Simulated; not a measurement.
# IBr2HoO4, r2SCAN +U: a self-consistent calculation at fixed positions

Program: an electronic-structure code (development build), plane waves with its own PAW datasets. The cell is a known structure type with other elements put in, then strained and with its atoms displaced. It was generated, and needn't be a real material.

## Input

Lengths are in Å, energies in eV and positions fractional. Keys for the starting density, mixing and convergence are left out.

```yaml
crystal:
  lattice:
    - [3.82565, -0.069422, -0.078414]
    - [-0.069422, 3.828285, 0.082368]
    - [-0.192319, 0.202016, 9.750439]
  atoms:
    - { symbol: I, position: [0.001939, 0.007848, 0.49889] }
    - { symbol: Br, position: [0.501824, 0.510924, 0.740761] }
    - { symbol: Br, position: [0.497166, 0.499625, 0.260717] }
    - { symbol: Ho, position: [0.995644, 0.994208, 0.000987] }
    - { symbol: O, position: [0.496652, 0.003068, 0.856896] }
    - { symbol: O, position: [0.001698, 0.496129, 0.859276] }
    - { symbol: O, position: [0.490389, 0.007206, 0.139594] }
    - { symbol: O, position: [0.003353, 0.491825, 0.140531] }
kpoints:
  mp_grid: { grid: [5, 5, 2], shift: [0.5, 0.5, 0.5] }
magnetization:
  spin_polarized: false
scf:
  occupations: { method: cold, width: 0.2929 }
hamiltonian:
  pseudopotentials: { kind: paw }
  xc: r2scan
  hubbard:
    projectors: all-electron-ortho-atomic
    sites: [{ species: Ho, l: f, u_eff: 6.17 }]
basis:
  ecutwfc: 500
```

## Result

- Free energy: -26706.8886 eV per cell, -3338.3611 eV per atom (its zero depends on the PAW datasets)
- Energy extrapolated to zero smearing: -26706.8665 eV per cell
- Valence electrons: 76
- k-points at the start of the run: 25
- Spin: not polarised

Electrons near each atom are the smooth valence density's integral over a sphere (radii in Å: I 1.40, Br 1.40, Ho 1.40, O 0.95). The spheres may overlap, only waves up to 11 Å⁻¹ are summed, and the values aren't ionic charges.

| Atom | Electrons |
|---|---|
| I 1 | 14.97 |
| Br 2 | 5.81 |
| Br 3 | 5.80 |
| Ho 4 | 18.87 |
| O 5 | 5.52 |
| O 6 | 5.53 |
| O 7 | 5.53 |
| O 8 | 5.53 |

Eigenvalues of the Hubbard occupation matrices (for one spin):

- Ho 4 4f: 0.01 0.04 1.00 1.00 1.00 1.00 1.00

Long-wave Fourier components of the smooth valence density, as its integral over the cell times exp(-iG·r), in electrons:

| h k l | d, Å | Re | Im |
|---|---|---|---|
| 0 0 1 | 9.738 | 17.8 | -0.15 |
| 0 0 2 | 4.869 | 16.9 | 0.01 |
| 0 1 0 | 3.824 | 20.0 | -0.49 |
| 1 0 0 | 3.822 | 20.0 | -0.32 |
| 0 1 1 | 3.610 | 3.47 | 0.56 |
| 1 0 -1 | 3.606 | 4.27 | 0.43 |
| 1 0 1 | 3.511 | 3.70 | -0.02 |
| 0 1 -1 | 3.511 | 4.33 | 0.75 |
| 0 0 3 | 3.246 | -12.0 | -0.79 |
| 0 1 2 | 3.069 | 29.1 | -0.19 |
| 1 0 -2 | 3.065 | 29.6 | 0.39 |
| 1 0 2 | 2.951 | 28.3 | 0.30 |
| 0 1 -2 | 2.949 | 28.4 | 0.06 |
| 1 -1 0 | 2.752 | 9.69 | 0.24 |

This state isn't known to be the ground state.
